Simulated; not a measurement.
# NiMn, PBE: a self-consistent calculation at fixed positions

Program: an electronic-structure code (development build), plane waves with its own PAW datasets. The cell is strained, with displaced atoms. It was generated, and needn't be a real material.

## Input

Lengths are in Å, energies in eV and positions fractional. Keys for the starting density, mixing and convergence are left out.

```yaml
crystal:
  lattice:
    - [2.646057, -0.037372, -0.070134]
    - [-0.037372, 2.584433, 0.044121]
    - [-0.09378, 0.058997, 3.48822]
  atoms:
    - { symbol: Ni, position: [0.539755, 0.537541, 0.518326] }
    - { symbol: Mn, position: [0.987373, 0.016461, 0.001404] }
kpoints:
  mp_grid: { grid: [7, 7, 5], shift: [0.5, 0.0, 0.5] }
magnetization:
  spin_polarized: false
scf:
  occupations: { method: fermi_dirac }
  lower_state_search: "off"
hamiltonian:
  pseudopotentials: { kind: paw }
  xc: pbe
basis:
  ecutwfc: 420
```

## Result

- Free energy: -9738.0606 eV per cell, -4869.0303 eV per atom (its zero depends on the PAW datasets)
- Energy extrapolated to zero smearing: -9737.9873 eV per cell
- Valence electrons: 33
- k-points at the start of the run: 123
- Spin: not polarised

Electrons near each atom are the smooth valence density's integral over a sphere (radii in Å: Ni 1.38, Mn 1.40). The spheres may overlap, only waves up to 11 Å⁻¹ are summed, and the values aren't ionic charges.

| Atom | Electrons |
|---|---|
| Ni 1 | 17.93 |
| Mn 2 | 14.74 |

Long-wave Fourier components of the smooth valence density, as the integral over the cell of the density times exp(-iG·r), in electrons:

| h k l | d, Å | Re | Im |
|---|---|---|---|
| 0 0 1 | 3.483 | -3.10 | 1.57 |
| 1 0 0 | 2.643 | -2.82 | 3.92 |
| 0 1 0 | 2.583 | -2.89 | 1.97 |
| 1 0 -1 | 2.161 | 19.0 | -0.78 |
| 0 1 1 | 2.108 | 18.0 | -4.62 |
| 1 0 1 | 2.054 | 17.5 | -3.27 |
| 0 1 -1 | 2.043 | 18.1 | -1.99 |
| 1 -1 0 | 1.873 | 16.6 | 1.12 |
| 1 1 0 | 1.822 | 15.2 | -4.64 |
| 0 0 2 | 1.742 | 15.3 | -2.22 |
| 1 -1 -1 | 1.693 | -2.86 | 0.27 |
| 1 1 -1 | 1.623 | -2.16 | 3.00 |
| 1 -1 1 | 1.609 | -2.76 | 2.07 |
| 1 1 1 | 1.606 | -1.25 | 4.58 |

This state isn't known to be the ground state. Spin polarisation was switched off, and a magnetic state may lie much lower.
